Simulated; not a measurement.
# Al6Lu3Ge6, r2SCAN: a self-consistent calculation at fixed positions

Program: an electronic-structure code (development build), plane waves with its own PAW datasets. The cell is a slab in vacuum. It was generated, and needn't be a real material.

## Input

Lengths are in Å, energies in eV and positions fractional. Keys for the starting density, mixing and convergence are left out.

```yaml
crystal:
  lattice:
    - [4.205546, 0.0, 0.0]
    - [-2.145071, 3.685817, 0.0]
    - [0.0, 0.0, 30.785998]
  atoms:
    - { symbol: Al, position: [0.325923, 0.688673, 0.112124] }
    - { symbol: Al, position: [0.309198, 0.691473, 0.330945] }
    - { symbol: Al, position: [0.342214, 0.68252, 0.543864] }
    - { symbol: Al, position: [0.702665, 0.373542, 0.048055] }
    - { symbol: Al, position: [0.69574, 0.347374, 0.266262] }
    - { symbol: Al, position: [0.678049, 0.312601, 0.479407] }
    - { symbol: Lu, position: [0.001531, 0.97988, 0.18687] }
    - { symbol: Lu, position: [0.998595, 0.988489, 0.405664] }
    - { symbol: Lu, position: [0.017227, 0.008105, 0.623904] }
    - { symbol: Ge, position: [0.342972, 0.631812, 0.027352] }
    - { symbol: Ge, position: [0.34283, 0.647192, 0.240907] }
    - { symbol: Ge, position: [0.335539, 0.666722, 0.463688] }
    - { symbol: Ge, position: [0.626674, 0.293773, 0.134557] }
    - { symbol: Ge, position: [0.69151, 0.355429, 0.348884] }
    - { symbol: Ge, position: [0.716958, 0.362483, 0.568879] }
kpoints:
  mp_grid: { grid: [5, 5, 1], shift: [0.0, 0.5, 0.0] }
magnetization:
  spin_polarized: false
scf:
  occupations: { method: fermi_dirac }
  lower_state_search: "off"
hamiltonian:
  pseudopotentials: { kind: paw }
  xc: r2scan
basis:
  ecutwfc: 500
```

## Result

- Free energy: -73293.0461 eV per cell, -4886.2031 eV per atom (its zero depends on the PAW datasets)
- Energy extrapolated to zero smearing: -73292.9483 eV per cell
- Valence electrons: 177
- k-points at the start of the run: 13
- Spin: not polarised

Electrons near each atom are the smooth valence density's integral over a sphere (radii in Å: Al 1.40, Lu 1.40, Ge 1.40). The spheres may overlap, only waves up to 11 Å⁻¹ are summed, and the values aren't ionic charges.

| Atom | Electrons |
|---|---|
| Al 1 | 2.13 |
| Al 2 | 2.13 |
| Al 3 | 2.15 |
| Al 4 | 2.07 |
| Al 5 | 2.12 |
| Al 6 | 2.14 |
| Lu 7 | 22.82 |
| Lu 8 | 22.79 |
| Lu 9 | 22.64 |
| Ge 10 | 13.05 |
| Ge 11 | 13.21 |
| Ge 12 | 13.34 |
| Ge 13 | 13.30 |
| Ge 14 | 13.34 |
| Ge 15 | 13.21 |

Long-wave Fourier components of the smooth valence density, as its integral over the cell times exp(-iG·r), in electrons:

| h k l | d, Å | Re | Im |
|---|---|---|---|
| 0 0 1 | 30.786 | -41.7 | -62.6 |
| 0 0 2 | 15.393 | 10.5 | -32.6 |
| 0 0 3 | 10.262 | -4.10 | 1.55 |
| 0 0 4 | 7.697 | -31.7 | 19.1 |
| 0 0 5 | 6.157 | 60.3 | -9.62 |
| 0 0 6 | 5.131 | -3.65 | -5.86 |
| 0 0 7 | 4.398 | 0.96 | -27.3 |
| 0 0 8 | 3.848 | 11.9 | -4.95 |
| 0 1 0 | 3.686 | 18.1 | 1.96 |
| 1 -1 0 | 3.671 | 24.1 | -2.09 |
| 0 1 1 | 3.660 | -11.3 | 4.88 |
| 0 1 -1 | 3.660 | -20.2 | 4.84 |
| 1 -1 1 | 3.645 | -12.7 | 6.72 |
| 1 -1 -1 | 3.645 | -13.7 | 11.0 |

This state isn't known to be the ground state.
